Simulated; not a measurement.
# Li2Zn2P2, a composed functional: a self-consistent calculation at fixed positions

Program: an electronic-structure code (development build), plane waves with its own PAW datasets. The cell is strained, with displaced atoms. It was generated, and needn't be a real material.

## Input

Lengths are in Å, energies in eV and positions fractional. Keys for the starting density, mixing and convergence are left out.

```yaml
crystal:
  lattice:
    - [-3.165273, 5.625793, 2.73417]
    - [2.984258, -0.065131, 2.683417]
    - [2.913019, 2.683715, 0.006108]
  atoms:
    - { symbol: Li, position: [0.388739, 0.077485, 0.75699] }
    - { symbol: Li, position: [0.87835, 0.659128, 0.751204] }
    - { symbol: Zn, position: [0.118186, 0.321971, 0.300098] }
    - { symbol: Zn, position: [0.615393, 0.887311, 0.237312] }
    - { symbol: P, position: [0.022142, 0.992769, 0.999492] }
    - { symbol: P, position: [0.447168, 0.478421, 0.013476] }
kpoints:
  mp_grid: { grid: [3, 6, 6], shift: [0.0, 0.5, 0.0] }
magnetization:
  spin_polarized: false
scf:
  occupations: { method: fermi_dirac }
  lower_state_search: "off"
hamiltonian:
  pseudopotentials: { kind: paw }
  xc: { exchange: { pbe: 0.51, slater: 0.49 }, correlation: lyp }
basis:
  ecutwfc: 420
```

## Result

- Free energy: -8409.8364 eV per cell, -1401.6394 eV per atom (its zero depends on the PAW datasets)
- Energy extrapolated to zero smearing: -8409.8359 eV per cell
- Valence electrons: 40
- k-points at the start of the run: 54
- Spin: not polarised

Electrons near each atom are the smooth valence density's integral over a sphere (radii in Å: Li 1.40, Zn 1.40, P 1.39). The spheres may overlap, only waves up to 11 Å⁻¹ are summed, and the values aren't ionic charges.

| Atom | Electrons |
|---|---|
| Li 1 | 3.41 |
| Li 2 | 3.01 |
| Zn 3 | 11.79 |
| Zn 4 | 11.24 |
| P 5 | 4.75 |
| P 6 | 4.79 |

Long-wave Fourier components of the smooth valence density, as the integral over the cell of the density times exp(-iG·r), in electrons:

| h k l | d, Å | Re | Im |
|---|---|---|---|
| 1 0 0 | 6.642 | -0.08 | -1.95 |
| 0 1 1 | 3.484 | -0.77 | 0.62 |
| 2 0 0 | 3.321 | 6.26 | -12.9 |
| 1 0 1 | 3.290 | -2.47 | 1.74 |
| 0 1 0 | 3.283 | 3.56 | -1.64 |
| 1 -1 0 | 3.280 | 5.27 | 13.5 |
| 1 1 1 | 3.190 | 2.77 | 14.2 |
| 0 0 1 | 3.178 | 2.22 | -13.2 |
| 1 -1 -1 | 2.990 | -16.8 | -0.25 |
| 2 0 1 | 2.761 | -16.5 | 1.15 |
| 1 1 0 | 2.693 | -16.1 | -2.22 |
| 2 -1 0 | 2.687 | 3.47 | -3.00 |
| 1 0 -1 | 2.574 | -2.27 | 1.06 |
| 2 1 1 | 2.504 | -0.14 | -1.43 |

This state isn't known to be the ground state.
